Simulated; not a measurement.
# Rb2EuF6V, PBE: a self-consistent calculation at fixed positions

Program: an electronic-structure code (development build), plane waves with its own PAW datasets. The cell is a known structure type with other elements put in, then strained and with its atoms displaced. It was generated, and needn't be a real material.

## Input

Lengths are in Å, energies in eV and positions fractional. Keys for the starting density, mixing and convergence are left out.

```yaml
crystal:
  lattice:
    - [-0.024193, 4.389455, 4.333049]
    - [4.396183, -0.036549, 4.345405]
    - [4.418579, 4.424208, -0.058945]
  atoms:
    - { symbol: Rb, position: [0.280965, 0.243265, 0.217186] }
    - { symbol: Rb, position: [0.767265, 0.707135, 0.785817] }
    - { symbol: Eu, position: [0.512368, 0.474344, 0.524898] }
    - { symbol: F, position: [0.781438, 0.233479, 0.214316] }
    - { symbol: F, position: [0.217481, 0.785614, 0.212238] }
    - { symbol: F, position: [0.233667, 0.769812, 0.816445] }
    - { symbol: F, position: [0.763652, 0.23184, 0.763311] }
    - { symbol: F, position: [0.241235, 0.227542, 0.783923] }
    - { symbol: F, position: [0.759599, 0.741617, 0.286866] }
    - { symbol: V, position: [0.991717, 0.003641, 0.009383] }
kpoints:
  mp_grid: { grid: [4, 4, 4], shift: [0.0, 0.5, 0.5] }
magnetization:
  spin_polarized: false
scf:
  occupations: { method: fermi_dirac }
  lower_state_search: "off"
hamiltonian:
  pseudopotentials: { kind: paw }
  xc: pbe
basis:
  ecutwfc: 420
```

## Result

- Free energy: -23067.0964 eV per cell, -2306.7096 eV per atom (its zero depends on the PAW datasets)
- Energy extrapolated to zero smearing: -23066.4995 eV per cell
- Valence electrons: 90
- k-points at the start of the run: 32
- Spin: not polarised

Electrons near each atom are the smooth valence density's integral over a sphere (radii in Å: Rb 1.40, Eu 1.40, F 0.96, V 1.40). The spheres may overlap, only waves up to 11 Å⁻¹ are summed, and the values aren't ionic charges.

| Atom | Electrons |
|---|---|
| Rb 1 | 7.47 |
| Rb 2 | 7.47 |
| Eu 3 | 14.98 |
| F 4 | 6.74 |
| F 5 | 6.73 |
| F 6 | 6.74 |
| F 7 | 6.74 |
| F 8 | 6.73 |
| F 9 | 6.71 |
| V 10 | 12.86 |

Long-wave Fourier components of the smooth valence density, as its integral over the cell times exp(-iG·r), in electrons:

| h k l | d, Å | Re | Im |
|---|---|---|---|
| 0 0 1 | 5.130 | 6.37 | 1.21 |
| 0 1 0 | 5.096 | 0.30 | -2.67 |
| 1 0 0 | 5.077 | 1.40 | 1.68 |
| 1 1 1 | 5.039 | 3.46 | 0.06 |
| 1 0 1 | 4.425 | 23.6 | -7.39 |
| 0 1 1 | 4.419 | 24.9 | -2.61 |
| 1 1 0 | 4.368 | 23.7 | -0.56 |
| 0 1 -1 | 3.134 | 16.2 | 3.66 |
| 1 -1 0 | 3.128 | 16.5 | -6.34 |
| 1 1 2 | 3.126 | 17.8 | -6.42 |
| 1 0 -1 | 3.123 | 17.3 | -2.59 |
| 1 2 1 | 3.090 | 17.0 | 4.09 |
| 2 1 1 | 3.084 | 16.2 | -4.94 |
| 1 0 2 | 2.679 | -3.63 | 1.55 |

This state isn't known to be the ground state.
